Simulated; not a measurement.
# LaO6Ba2Ru, r2SCAN with spin-orbit coupling: a self-consistent calculation at fixed positions

Program: an electronic-structure code (development build), plane waves with its own PAW datasets. The cell matches entry 1534851 of the Crystallography Open Database, at 0.977 times its volume per atom.

## Input

Lengths are in Å, energies in eV and positions fractional. Keys for the starting density, mixing and convergence are left out.

```yaml
crystal:
  lattice:
    - [2.965181, 3.015768, 4.234767]
    - [2.968326, -2.995093, 4.234767]
    - [5.982288, 0.0, 0.0]
  atoms:
    - { symbol: La, position: [0.5, 0.5, 0.0] }
    - { symbol: O, position: [0.207, 0.749, 0.296] }
    - { symbol: O, position: [0.793, 0.251, 0.704] }
    - { symbol: O, position: [0.803, 0.247, 0.236] }
    - { symbol: O, position: [0.197, 0.753, 0.764] }
    - { symbol: Ba, position: [0.752, 0.74, 0.258] }
    - { symbol: Ba, position: [0.248, 0.26, 0.742] }
    - { symbol: Ru, position: [0.0, 0.0, 0.5] }
    - { symbol: O, position: [0.262, 0.188, 0.278] }
    - { symbol: O, position: [0.738, 0.812, 0.722] }
kpoints:
  mp_grid: { grid: [4, 4, 4], shift: [0.5, 0.5, 0.5] }
magnetization:
  noncollinear: true
  spin_orbit: true
scf:
  occupations: { method: fermi_dirac }
hamiltonian:
  pseudopotentials: { kind: paw_fr }
  xc: r2scan
basis:
  ecutwfc: 500
```

## Result

- Free energy: -27458.2680 eV per cell, -2745.8268 eV per atom (its zero depends on the PAW datasets)
- Energy extrapolated to zero smearing: -27458.1441 eV per cell
- Valence electrons: 83
- k-points at the start of the run: 32
- Spin: spinor wavefunctions, with every site's spin moment under 0.01 μB

Electrons near each atom are the smooth valence density's integral over a sphere (radii in Å: La 1.40, O 0.95, Ba 1.40, Ru 1.40). The spheres may overlap, only waves up to 11 Å⁻¹ are summed, and the values aren't ionic charges.

| Atom | Electrons |
|---|---|
| La 1 | 8.48 |
| O 2 | 5.72 |
| O 3 | 5.72 |
| O 4 | 5.71 |
| O 5 | 5.71 |
| Ba 6 | 7.35 |
| Ba 7 | 7.35 |
| Ru 8 | 15.99 |
| O 9 | 5.72 |
| O 10 | 5.72 |

Long-wave Fourier components of the smooth valence density, as the integral over the cell of the density times exp(-iG·r), in electrons:

| h k l | d, Å | Re | Im |
|---|---|---|---|
| 1 0 0 | 4.907 | 11.4 | 0.00 |
| 0 0 1 | 4.900 | -10.2 | 0.00 |
| 0 1 0 | 4.896 | 9.02 | 0.00 |
| 1 1 1 | 4.873 | -9.62 | 0.00 |
| 0 1 1 | 4.241 | -18.0 | 0.00 |
| 1 0 1 | 4.239 | -17.8 | 0.00 |
| 1 1 0 | 4.235 | 17.5 | 0.00 |
| 1 0 -1 | 3.005 | -11.8 | 0.00 |
| 1 -1 0 | 3.005 | 11.1 | 0.00 |
| 0 1 -1 | 2.999 | -12.2 | 0.00 |
| 2 1 1 | 2.992 | -12.2 | 0.00 |
| 1 1 2 | 2.991 | 11.6 | 0.00 |
| 1 2 1 | 2.988 | -12.1 | 0.00 |
| 1 -1 -1 | 2.564 | -1.78 | 0.00 |

A later search on this cell and these settings reached a state 82 meV per atom lower, so the state above isn't the ground state.
